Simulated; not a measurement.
# K2Yb2Si2S8, a composed functional: a self-consistent calculation at fixed positions

Program: an electronic-structure code (development build), plane waves with its own PAW datasets. The cell matches entry 8102900 of the Crystallography Open Database, at 1.022 times its volume per atom.

## Input

Lengths are in Å, energies in eV and positions fractional. Keys for the starting density, mixing and convergence are left out.

```yaml
crystal:
  lattice:
    - [6.36197924, 0.0, 0.0]
    - [0.0, 6.60473367, 0.0]
    - [-2.68047228, 0.0, 8.20674169]
  atoms:
    - { symbol: K, position: [0.2699, 0.1877, 0.0642] }
    - { symbol: K, position: [0.7301, 0.6877, 0.9358] }
    - { symbol: Yb, position: [0.23071, 0.16631, 0.54946] }
    - { symbol: Yb, position: [0.76929, 0.66631, 0.45054] }
    - { symbol: Si, position: [0.2179, 0.7034, 0.326] }
    - { symbol: Si, position: [0.7821, 0.2034, 0.674] }
    - { symbol: S, position: [0.0175, 0.4392, 0.2998] }
    - { symbol: S, position: [0.9825, 0.9392, 0.7002] }
    - { symbol: S, position: [0.9751, 0.9384, 0.2815] }
    - { symbol: S, position: [0.0249, 0.4384, 0.7185] }
    - { symbol: S, position: [0.5833, 0.2025, 0.8298] }
    - { symbol: S, position: [0.4167, 0.7025, 0.1702] }
    - { symbol: S, position: [0.4254, 0.7592, 0.569] }
    - { symbol: S, position: [0.5746, 0.2592, 0.431] }
kpoints:
  mp_grid: { grid: [3, 3, 3], shift: [0.0, 0.0, 0.5] }
magnetization:
  spin_polarized: false
scf:
  occupations: { method: fermi_dirac }
  lower_state_search: standard
hamiltonian:
  pseudopotentials: { kind: paw }
  xc: { exchange: r2scan, correlation: pbesol }
basis:
  ecutwfc: 500
```

## Result

- Free energy: -39299.2659 eV per cell, -2807.0904 eV per atom (its zero depends on the PAW datasets)
- Energy extrapolated to zero smearing: -39299.0290 eV per cell
- Valence electrons: 122
- k-points at the start of the run: 10
- Spin: not polarised

Electrons near each atom are the smooth valence density's integral over a sphere (radii in Å: K 1.40, Yb 1.40, Si 1.40, S 1.32). The spheres may overlap, only waves up to 11 Å⁻¹ are summed, and the values aren't ionic charges.

| Atom | Electrons |
|---|---|
| K 1 | 7.81 |
| K 2 | 7.81 |
| Yb 3 | 21.90 |
| Yb 4 | 21.90 |
| Si 5 | 4.12 |
| Si 6 | 4.12 |
| S 7 | 5.50 |
| S 8 | 5.50 |
| S 9 | 5.48 |
| S 10 | 5.48 |
| S 11 | 5.47 |
| S 12 | 5.47 |
| S 13 | 5.49 |
| S 14 | 5.49 |

Long-wave Fourier components of the smooth valence density, as its integral over the cell times exp(-iG·r), in electrons:

| h k l | d, Å | Re | Im |
|---|---|---|---|
| 0 0 1 | 8.207 | -40.9 | 0.00 |
| 1 0 0 | 6.048 | 6.56 | 0.00 |
| 1 0 -1 | 5.805 | -8.43 | 0.00 |
| 0 1 1 | 5.145 | 14.0 | 7.79 |
| 0 1 -1 | 5.145 | -14.0 | -7.79 |
| 1 1 0 | 4.460 | -34.7 | -20.2 |
| 1 -1 0 | 4.460 | 34.7 | -20.2 |
| 1 1 -1 | 4.360 | 18.1 | 14.7 |
| 1 -1 -1 | 4.360 | -18.1 | 14.7 |
| 1 0 1 | 4.276 | -5.51 | 0.00 |
| 0 0 2 | 4.103 | 24.5 | 0.00 |
| 1 0 -2 | 4.026 | 21.7 | 0.00 |
| 1 1 1 | 3.589 | 17.1 | 12.1 |
| 1 -1 1 | 3.589 | -17.1 | 12.1 |

This state isn't known to be the ground state.
